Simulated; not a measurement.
# Bi2Ni2O10P2, PBE: a self-consistent calculation at fixed positions

Program: an electronic-structure code (development build), plane waves with its own PAW datasets. The cell is a crystal's, with a point defect. It was generated, and needn't be a real material. It carries a charge of +2 e.

## Input

Lengths are in Å, energies in eV and positions fractional. Keys for the starting density, mixing and convergence are left out.

```yaml
crystal:
  lattice:
    - [3.671858, 5.214688, 0.065134]
    - [-3.574347, 5.278184, -0.13219]
    - [-1.652088, -0.532739, 4.730322]
  atoms:
    - { symbol: Bi, position: [0.953789, 0.274517, 0.895456] }
    - { symbol: Bi, position: [0.044243, 0.722753, 0.10041] }
    - { symbol: Ni, position: [0.728273, 0.140904, 0.322232] }
    - { symbol: Ni, position: [0.274856, 0.861373, 0.681736] }
    - { symbol: O, position: [0.922608, 0.003404, 0.732788] }
    - { symbol: O, position: [0.066514, 0.002526, 0.260859] }
    - { symbol: O, position: [0.372527, 0.320968, 0.650433] }
    - { symbol: P, position: [0.617575, 0.681779, 0.342593] }
    - { symbol: O, position: [0.236603, 0.556498, 0.611386] }
    - { symbol: O, position: [0.766023, 0.443739, 0.388016] }
    - { symbol: P, position: [0.291378, 0.167738, 0.755857] }
    - { symbol: O, position: [0.704448, 0.839978, 0.242563] }
    - { symbol: O, position: [0.461175, 0.251703, 0.403308] }
    - { symbol: O, position: [0.54122, 0.753164, 0.603254] }
    - { symbol: O, position: [0.593852, 0.290015, 0.9036] }
    - { symbol: O, position: [0.406296, 0.707405, 0.099323] }
kpoints:
  mp_grid: { grid: [3, 3, 4], shift: [0.5, 0.0, 0.0] }
magnetization:
  spin_polarized: false
scf:
  occupations: { method: cold, width: 0.0483 }
  lower_state_search: "off"
hamiltonian:
  pseudopotentials: { kind: paw }
  xc: pbe
total_charge: 2
basis:
  ecutwfc: 420
```

## Result

- Free energy: -43657.3661 eV per cell, -2728.5854 eV per atom (its zero depends on the PAW datasets)
- Energy extrapolated to zero smearing: -43657.3681 eV per cell
- Valence electrons: 134
- k-points at the start of the run: 19
- Spin: not polarised

Electrons near each atom are the smooth valence density's integral over a sphere (radii in Å: Bi 1.40, Ni 1.38, O 0.95, P 1.39). The spheres may overlap, only waves up to 11 Å⁻¹ are summed, and the values aren't ionic charges.

| Atom | Electrons |
|---|---|
| Bi 1 | 12.99 |
| Bi 2 | 12.73 |
| Ni 3 | 17.99 |
| Ni 4 | 18.26 |
| O 5 | 5.67 |
| O 6 | 5.66 |
| O 7 | 6.23 |
| P 8 | 10.92 |
| O 9 | 5.67 |
| O 10 | 5.97 |
| P 11 | 6.79 |
| O 12 | 6.00 |
| O 13 | 5.58 |
| O 14 | 5.88 |
| O 15 | 5.55 |
| O 16 | 5.92 |

Long-wave Fourier components of the smooth valence density, as the integral over the cell of the density times exp(-iG·r), in electrons:

| h k l | d, Å | Re | Im |
|---|---|---|---|
| 0 1 0 | 5.855 | 16.0 | -0.32 |
| 1 0 0 | 5.664 | 0.46 | 1.07 |
| 1 1 0 | 5.209 | 30.9 | 1.98 |
| 0 0 1 | 4.770 | -8.90 | -0.21 |
| 1 0 -1 | 4.390 | -12.9 | 1.32 |
| 0 1 1 | 4.098 | -4.22 | 0.31 |
| 1 1 -1 | 3.749 | -19.4 | -2.55 |
| 1 -1 0 | 3.454 | -17.6 | 2.23 |
| 0 1 -1 | 3.396 | -3.48 | 3.65 |
| 1 1 1 | 3.324 | 17.8 | 0.08 |
| 1 -1 -1 | 3.316 | -1.62 | 0.38 |
| 1 0 1 | 3.188 | 45.6 | -0.08 |
| 1 2 0 | 3.148 | 27.9 | -3.14 |
| 2 1 0 | 3.058 | -1.51 | -2.72 |

This state isn't known to be the ground state. Spin polarisation was switched off, and a magnetic state may lie much lower.
